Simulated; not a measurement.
# Cs2Se6Er2Zn2, a composed functional: a self-consistent calculation at fixed positions

Program: an electronic-structure code (development build), plane waves with its own PAW datasets. The cell is a known structure type with other elements put in, then strained and with its atoms displaced. It was generated, and needn't be a real material.

## Input

Lengths are in Å, energies in eV and positions fractional. Keys for the starting density, mixing and convergence are left out.

```yaml
crystal:
  lattice:
    - [4.318738, -0.161211, -0.00578]
    - [2.46721, -8.13592, 0.004731]
    - [0.015255, 0.010533, -11.064902]
  atoms:
    - { symbol: Cs, position: [0.686128, 0.543529, 0.750632] }
    - { symbol: Cs, position: [0.217905, 0.463411, 0.245933] }
    - { symbol: Se, position: [0.407531, 0.218234, 0.953771] }
    - { symbol: Se, position: [0.603127, 0.755638, 0.420606] }
    - { symbol: Se, position: [0.613864, 0.737539, 0.067453] }
    - { symbol: Se, position: [0.351342, 0.214668, 0.56143] }
    - { symbol: Er, position: [0.018362, 0.983795, 0.997331] }
    - { symbol: Er, position: [0.98908, 0.01718, 0.505626] }
    - { symbol: Se, position: [0.057928, 0.921644, 0.742047] }
    - { symbol: Se, position: [0.909453, 0.12756, 0.262669] }
    - { symbol: Zn, position: [0.467625, 0.079547, 0.740909] }
    - { symbol: Zn, position: [0.538125, 0.927763, 0.23102] }
kpoints:
  mp_grid: { grid: [5, 3, 2], shift: [0.0, 0.5, 0.0] }
magnetization:
  spin_polarized: false
scf:
  occupations: { method: fermi_dirac }
  lower_state_search: standard
hamiltonian:
  pseudopotentials: { kind: paw }
  xc: { exchange: r2scan, correlation: pbe }
basis:
  ecutwfc: 500
```

## Result

- Free energy: -75093.8596 eV per cell, -6257.8216 eV per atom (its zero depends on the PAW datasets)
- Energy extrapolated to zero smearing: -75093.4693 eV per cell
- Valence electrons: 182
- k-points at the start of the run: 16
- Spin: not polarised

Electrons near each atom are the smooth valence density's integral over a sphere (radii in Å: Cs 1.40, Se 1.40, Er 1.40, Zn 1.40). The spheres may overlap, only waves up to 11 Å⁻¹ are summed, and the values aren't ionic charges.

| Atom | Electrons |
|---|---|
| Cs 1 | 6.69 |
| Cs 2 | 6.70 |
| Se 3 | 15.07 |
| Se 4 | 15.02 |
| Se 5 | 15.10 |
| Se 6 | 15.25 |
| Er 7 | 19.79 |
| Er 8 | 19.86 |
| Se 9 | 15.26 |
| Se 10 | 15.08 |
| Zn 11 | 11.38 |
| Zn 12 | 11.16 |

Long-wave Fourier components of the smooth valence density, as its integral over the cell times exp(-iG·r), in electrons:

| h k l | d, Å | Re | Im |
|---|---|---|---|
| 0 0 1 | 11.065 | -0.04 | -2.43 |
| 0 1 0 | 8.038 | 75.4 | -3.37 |
| 0 1 -1 | 6.510 | -14.5 | -0.71 |
| 0 1 1 | 6.497 | 9.05 | 11.3 |
| 0 0 2 | 5.532 | 15.7 | -4.61 |
| 0 1 -2 | 4.562 | 11.8 | 1.79 |
| 0 1 2 | 4.553 | 10.2 | -3.49 |
| 1 1 0 | 4.243 | 2.55 | -8.01 |
| 1 0 0 | 4.086 | -1.53 | 0.37 |
| 0 2 0 | 4.019 | 9.92 | -14.8 |
| 1 1 1 | 3.965 | -13.9 | 7.33 |
| 1 1 -1 | 3.959 | 14.1 | -0.26 |
| 1 0 1 | 3.837 | 14.6 | 2.72 |
| 1 0 -1 | 3.829 | -24.7 | -1.59 |

This state isn't known to be the ground state.
